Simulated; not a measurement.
# Hg6S4Cl4, a composed functional: a self-consistent calculation at fixed positions

Program: an electronic-structure code (development build), plane waves with its own PAW datasets. The cell is a known structure type with other elements put in, at an estimated volume, with no exact symmetry. It was generated, and needn't be a real material.

## Input

Lengths are in Å, energies in eV and positions fractional. Keys for the starting density, mixing and convergence are left out.

```yaml
crystal:
  lattice:
    - [-4.19095754, 4.3940293, 4.32428343]
    - [4.29428409, -4.37225965, 4.40584034]
    - [4.25722481, 4.43852692, -4.30251279]
  atoms:
    - { symbol: Hg, position: [0.259642, 0.56446, 0.311809] }
    - { symbol: Hg, position: [0.745485, 0.938394, 0.201583] }
    - { symbol: Hg, position: [0.320264, 0.245725, 0.559142] }
    - { symbol: Hg, position: [0.201765, 0.760675, 0.951719] }
    - { symbol: Hg, position: [0.564043, 0.313472, 0.259167] }
    - { symbol: Hg, position: [0.961865, 0.185166, 0.760495] }
    - { symbol: S, position: [0.530748, 0.529055, 0.535677] }
    - { symbol: S, position: [0.5102, 0.012271, 0.962699] }
    - { symbol: S, position: [0.959861, 0.496611, 0.999367] }
    - { symbol: S, position: [0.984545, 0.954258, 0.49742] }
    - { symbol: Cl, position: [0.027783, 0.028825, 0.031076] }
    - { symbol: Cl, position: [0.507389, 0.012505, 0.490552] }
    - { symbol: Cl, position: [0.471064, 0.495604, 0.997038] }
    - { symbol: Cl, position: [0.001636, 0.492341, 0.511215] }
kpoints:
  mp_grid: { grid: [3, 3, 3], shift: [0.0, 0.5, 0.5] }
magnetization:
  spin_polarized: false
scf:
  occupations: { method: fermi_dirac }
  lower_state_search: "off"
hamiltonian:
  pseudopotentials: { kind: paw }
  xc: { exchange: { rpw86: 0.3, b88: 0.7 }, correlation: lda }
basis:
  ecutwfc: 420
```

## Result

- Free energy: -91895.4222 eV per cell, -6563.9587 eV per atom (its zero depends on the PAW datasets)
- Energy extrapolated to zero smearing: -91895.4222 eV per cell
- Valence electrons: 172
- k-points at the start of the run: 14
- Spin: not polarised

Electrons near each atom are the smooth valence density's integral over a sphere (radii in Å: Hg 1.40, S 1.32, Cl 1.28). The spheres may overlap, only waves up to 11 Å⁻¹ are summed, and the values aren't ionic charges.

| Atom | Electrons |
|---|---|
| Hg 1 | 18.63 |
| Hg 2 | 18.65 |
| Hg 3 | 18.67 |
| Hg 4 | 18.62 |
| Hg 5 | 18.75 |
| Hg 6 | 18.77 |
| S 7 | 5.59 |
| S 8 | 5.42 |
| S 9 | 5.40 |
| S 10 | 5.58 |
| Cl 11 | 6.27 |
| Cl 12 | 6.27 |
| Cl 13 | 6.26 |
| Cl 14 | 6.26 |

Long-wave Fourier components of the smooth valence density, as its integral over the cell times exp(-iG·r), in electrons:

| h k l | d, Å | Re | Im |
|---|---|---|---|
| 1 0 0 | 6.223 | -2.94 | -20.6 |
| 0 1 -1 | 6.194 | -1.30 | 17.5 |
| 0 0 1 | 6.190 | -0.95 | -20.2 |
| 0 1 0 | 6.182 | 1.63 | -19.0 |
| 1 -1 0 | 6.096 | 2.34 | 17.4 |
| 1 0 -1 | 6.036 | 0.41 | -22.2 |
| 1 -1 1 | 4.416 | -18.0 | 4.39 |
| 1 1 -1 | 4.364 | -18.6 | -2.58 |
| 1 -1 -1 | 4.274 | -19.3 | 0.45 |
| 1 0 1 | 3.618 | 22.2 | 32.2 |
| 1 1 0 | 3.602 | 19.4 | 32.7 |
| 0 1 -2 | 3.577 | 14.1 | 32.3 |
| 0 2 -1 | 3.572 | -20.4 | 33.1 |
| 0 1 1 | 3.570 | 20.6 | 33.3 |

This state isn't known to be the ground state.
